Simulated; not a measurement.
# Te8Hf2Ge2, r2SCAN: a self-consistent calculation at fixed positions

Program: an electronic-structure code (development build), plane waves with its own PAW datasets. The cell is a crystal's, with a point defect. It was generated, and needn't be a real material.

## Input

Lengths are in Å, energies in eV and positions fractional. Keys for the starting density, mixing and convergence are left out.

```yaml
crystal:
  lattice:
    - [4.067601, 0.11799, 0.05683]
    - [1.797302, -8.249663, 0.088634]
    - [-0.156704, 0.082842, -11.174022]
  atoms:
    - { symbol: Te, position: [0.637148, 0.693896, 0.773686] }
    - { symbol: Hf, position: [0.332538, 0.307362, 0.264744] }
    - { symbol: Ge, position: [0.228089, 0.544828, 0.454798] }
    - { symbol: Ge, position: [0.775371, 0.465999, 0.969398] }
    - { symbol: Te, position: [0.961663, 0.96885, 0.751773] }
    - { symbol: Te, position: [0.980169, 0.042753, 0.24039] }
    - { symbol: Hf, position: [0.101303, 0.793058, 0.958337] }
    - { symbol: Te, position: [0.905175, 0.203881, 0.461937] }
    - { symbol: Te, position: [0.294835, 0.437656, 0.700338] }
    - { symbol: Te, position: [0.717645, 0.543788, 0.205368] }
    - { symbol: Te, position: [0.331413, 0.253469, 0.992904] }
    - { symbol: Te, position: [0.6052, 0.768981, 0.500243] }
kpoints:
  mp_grid: { grid: [5, 2, 2], shift: [0.5, 0.0, 0.0] }
magnetization:
  spin_polarized: false
scf:
  occupations: { method: fermi_dirac, width: 0.0402 }
  lower_state_search: "off"
hamiltonian:
  pseudopotentials: { kind: paw }
  xc: r2scan
basis:
  ecutwfc: 500
```

## Result

- Free energy: -96030.1601 eV per cell, -8002.5133 eV per atom (its zero depends on the PAW datasets)
- Energy extrapolated to zero smearing: -96030.1431 eV per cell
- Valence electrons: 208
- k-points at the start of the run: 12
- Spin: not polarised

Electrons near each atom are the smooth valence density's integral over a sphere (radii in Å: Te 1.40, Hf 1.40, Ge 1.40). The spheres may overlap, only waves up to 11 Å⁻¹ are summed, and the values aren't ionic charges.

| Atom | Electrons |
|---|---|
| Te 1 | 14.08 |
| Hf 2 | 23.80 |
| Ge 3 | 12.69 |
| Ge 4 | 12.84 |
| Te 5 | 14.12 |
| Te 6 | 14.11 |
| Hf 7 | 23.72 |
| Te 8 | 14.06 |
| Te 9 | 14.04 |
| Te 10 | 14.19 |
| Te 11 | 14.10 |
| Te 12 | 14.04 |

Long-wave Fourier components of the smooth valence density, as the integral over the cell of the density times exp(-iG·r), in electrons:

| h k l | d, Å | Re | Im |
|---|---|---|---|
| 0 0 1 | 11.170 | 10.1 | -7.58 |
| 0 1 0 | 8.297 | -26.1 | -1.63 |
| 0 1 -1 | 6.712 | 40.6 | 1.20 |
| 0 1 1 | 6.611 | -38.5 | 13.4 |
| 0 0 2 | 5.585 | -4.21 | 21.7 |
| 0 1 -2 | 4.668 | 2.00 | 14.4 |
| 0 1 2 | 4.599 | -9.62 | 21.4 |
| 0 2 0 | 4.149 | -15.8 | 12.7 |
| 1 0 0 | 3.999 | 13.7 | -12.9 |
| 0 2 -1 | 3.909 | 4.18 | 14.9 |
| 1 1 0 | 3.893 | 9.89 | 11.3 |
| 0 2 1 | 3.869 | -15.3 | 19.1 |
| 1 0 -1 | 3.794 | 16.8 | -7.09 |
| 1 0 1 | 3.736 | 4.80 | -0.54 |

This state isn't known to be the ground state.
